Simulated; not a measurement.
# Sc2Ga2O7, a composed functional: a self-consistent calculation at fixed positions

Program: an electronic-structure code (development build), plane waves with its own PAW datasets. The cell is a known structure type with other elements put in, at an estimated volume. It was generated, and needn't be a real material.

## Input

Lengths are in Å, energies in eV and positions fractional. Keys for the starting density, mixing and convergence are left out.

```yaml
crystal:
  lattice:
    - [3.366315, 4.402894, 0.0]
    - [3.366315, -4.402894, 0.0]
    - [1.105075, 0.0, -4.737555]
  atoms:
    - { symbol: Sc, position: [0.3, 0.7, 0.5] }
    - { symbol: Sc, position: [0.7, 0.3, 0.5] }
    - { symbol: Ga, position: [0.222, 0.222, 0.064] }
    - { symbol: Ga, position: [0.778, 0.778, 0.936] }
    - { symbol: O, position: [0.0, 0.0, 0.0] }
    - { symbol: O, position: [0.403, 0.403, 0.767] }
    - { symbol: O, position: [0.597, 0.597, 0.233] }
    - { symbol: O, position: [0.4, 0.1, 0.269] }
    - { symbol: O, position: [0.9, 0.6, 0.731] }
    - { symbol: O, position: [0.6, 0.9, 0.731] }
    - { symbol: O, position: [0.1, 0.4, 0.269] }
kpoints:
  mp_grid: { grid: [4, 4, 4], shift: [0.0, 0.0, 0.0] }
magnetization:
  spin_polarized: false
scf:
  occupations: { method: cold, width: 0.0106 }
  lower_state_search: "off"
hamiltonian:
  pseudopotentials: { kind: paw }
  xc: { exchange: r2scan, correlation: pbe }
basis:
  ecutwfc: 500
```

## Result

- Free energy: -15844.0539 eV per cell, -1440.3685 eV per atom (its zero depends on the PAW datasets)
- Energy extrapolated to zero smearing: -15844.0541 eV per cell
- Valence electrons: 90
- k-points at the start of the run: 24
- Spin: not polarised

Electrons near each atom are the smooth valence density's integral over a sphere (radii in Å: Sc 1.40, Ga 1.40, O 0.95). The spheres may overlap, only waves up to 11 Å⁻¹ are summed, and the values aren't ionic charges.

| Atom | Electrons |
|---|---|
| Sc 1 | 9.42 |
| Sc 2 | 9.42 |
| Ga 3 | 15.63 |
| Ga 4 | 15.63 |
| O 5 | 6.09 |
| O 6 | 5.80 |
| O 7 | 5.80 |
| O 8 | 5.78 |
| O 9 | 5.78 |
| O 10 | 5.78 |
| O 11 | 5.78 |

Long-wave Fourier components of the smooth valence density, as its integral over the cell times exp(-iG·r), in electrons:

| h k l | d, Å | Re | Im |
|---|---|---|---|
| 0 1 0 | 5.259 | -5.01 | 0.00 |
| 1 0 0 | 5.259 | -5.01 | 0.00 |
| 0 0 1 | 4.738 | 7.37 | 0.00 |
| 1 -1 0 | 4.403 | 17.7 | 0.00 |
| 0 1 1 | 3.890 | -1.80 | 0.00 |
| 1 0 1 | 3.890 | -1.80 | 0.00 |
| 1 1 0 | 3.278 | -15.5 | 0.00 |
| 0 1 -1 | 3.239 | 24.0 | 0.00 |
| 1 0 -1 | 3.239 | 24.0 | 0.00 |
| 1 -1 1 | 3.225 | 34.1 | 0.00 |
| 1 -1 -1 | 3.225 | 34.1 | 0.00 |
| 1 1 1 | 3.038 | -31.9 | 0.00 |
| 1 -2 0 | 2.679 | 9.52 | 0.00 |
| 2 -1 0 | 2.679 | 9.52 | 0.00 |

This state isn't known to be the ground state.
